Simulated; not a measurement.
# Ru2Fe4O8, PBE +U: a self-consistent calculation at fixed positions

Program: an electronic-structure code (development build), plane waves with its own PAW datasets. The cell is a known structure type with other elements put in, at an estimated volume. It was generated, and needn't be a real material.

## Input

Lengths are in Å, energies in eV and positions fractional. Keys for the starting density, mixing and convergence are left out.

```yaml
crystal:
  lattice:
    - [0.0, 5.50968326, 0.0]
    - [5.50968326, 0.0, 0.0]
    - [2.75484113, 2.75484113, -4.46585414]
  atoms:
    - { symbol: Ru, position: [0.0, 0.0, 0.0] }
    - { symbol: Ru, position: [0.75, 0.25, 0.5] }
    - { symbol: Fe, position: [0.875, 0.625, 0.75] }
    - { symbol: Fe, position: [0.375, 0.625, 0.25] }
    - { symbol: Fe, position: [0.375, 0.625, 0.75] }
    - { symbol: Fe, position: [0.375, 0.125, 0.25] }
    - { symbol: O, position: [0.624, 0.377, 0.246] }
    - { symbol: O, position: [0.127, 0.38, 0.746] }
    - { symbol: O, position: [0.13, 0.377, 0.246] }
    - { symbol: O, position: [0.127, 0.874, 0.746] }
    - { symbol: O, position: [0.126, 0.873, 0.254] }
    - { symbol: O, position: [0.623, 0.376, 0.754] }
    - { symbol: O, position: [0.62, 0.873, 0.254] }
    - { symbol: O, position: [0.623, 0.87, 0.754] }
kpoints:
  mp_grid: { grid: [4, 4, 4], shift: [0.0, 0.0, 0.5] }
magnetization:
  spin_polarized: true
scf:
  occupations: { method: fermi_dirac, width: 0.01 }
hamiltonian:
  pseudopotentials: { kind: paw }
  xc: pbe
  hubbard:
    projectors: atomic
    sites:
      - { species: Fe, l: d, u_eff: 6.82 }
      - { species: Ru, l: d, u_eff: 1.02 }
basis:
  ecutwfc: 420
```

## Result

- Free energy: -34194.1174 eV per cell, -2442.4370 eV per atom (its zero depends on the PAW datasets)
- Energy extrapolated to zero smearing: -34194.1174 eV per cell
- Valence electrons: 144
- k-points at the start of the run: 32 (the crystal's symmetry wasn't imposed)
- Spin: collinear
- Total spin moment of the cell: about 0.0 μB

Electrons near each atom are the smooth valence density's integral over a sphere (radii in Å: Ru 1.40, Fe 1.40, O 0.95). The spheres may overlap, only waves up to 11 Å⁻¹ are summed, and the values aren't ionic charges. The spin moments are the program's own, from other spheres that don't overlap.

| Atom | Electrons | Spin moment, μB |
|---|---|---|
| Ru 1 | 16.71 | 0.00 |
| Ru 2 | 16.71 | 0.00 |
| Fe 3 | 16.25 | 3.22 |
| Fe 4 | 16.25 | -3.22 |
| Fe 5 | 16.25 | -3.22 |
| Fe 6 | 16.25 | 3.22 |
| O 7 | 5.90 | 0.02 |
| O 8 | 5.89 | -0.02 |
| O 9 | 5.89 | -0.02 |
| O 10 | 5.90 | 0.02 |
| O 11 | 5.90 | 0.02 |
| O 12 | 5.90 | 0.02 |
| O 13 | 5.89 | -0.02 |
| O 14 | 5.89 | -0.02 |

Long-wave Fourier components of the smooth valence density, as its integral over the cell times exp(-iG·r), in electrons:

| h k l | d, Å | Re | Im |
|---|---|---|---|
| 0 1 0 | 4.689 | -7.09 | 7.09 |
| 1 0 0 | 4.689 | -7.09 | -7.09 |
| 0 1 1 | 4.689 | -7.09 | -7.09 |
| 1 0 1 | 4.689 | -7.09 | 7.09 |
| 1 1 0 | 2.936 | 18.8 | 0.00 |
| 1 -1 1 | 2.936 | 18.8 | 0.00 |
| 1 -1 -1 | 2.936 | 18.8 | 0.00 |
| 1 1 2 | 2.936 | 18.8 | 0.00 |
| 0 2 1 | 2.755 | 17.8 | 0.00 |
| 2 0 1 | 2.755 | 17.8 | 0.00 |
| 0 1 -1 | 2.619 | 23.0 | 23.0 |
| 1 0 -1 | 2.619 | 23.0 | -23.0 |
| 0 1 2 | 2.619 | 23.0 | -23.0 |
| 1 0 2 | 2.619 | 23.0 | 23.0 |

This state isn't known to be the ground state.
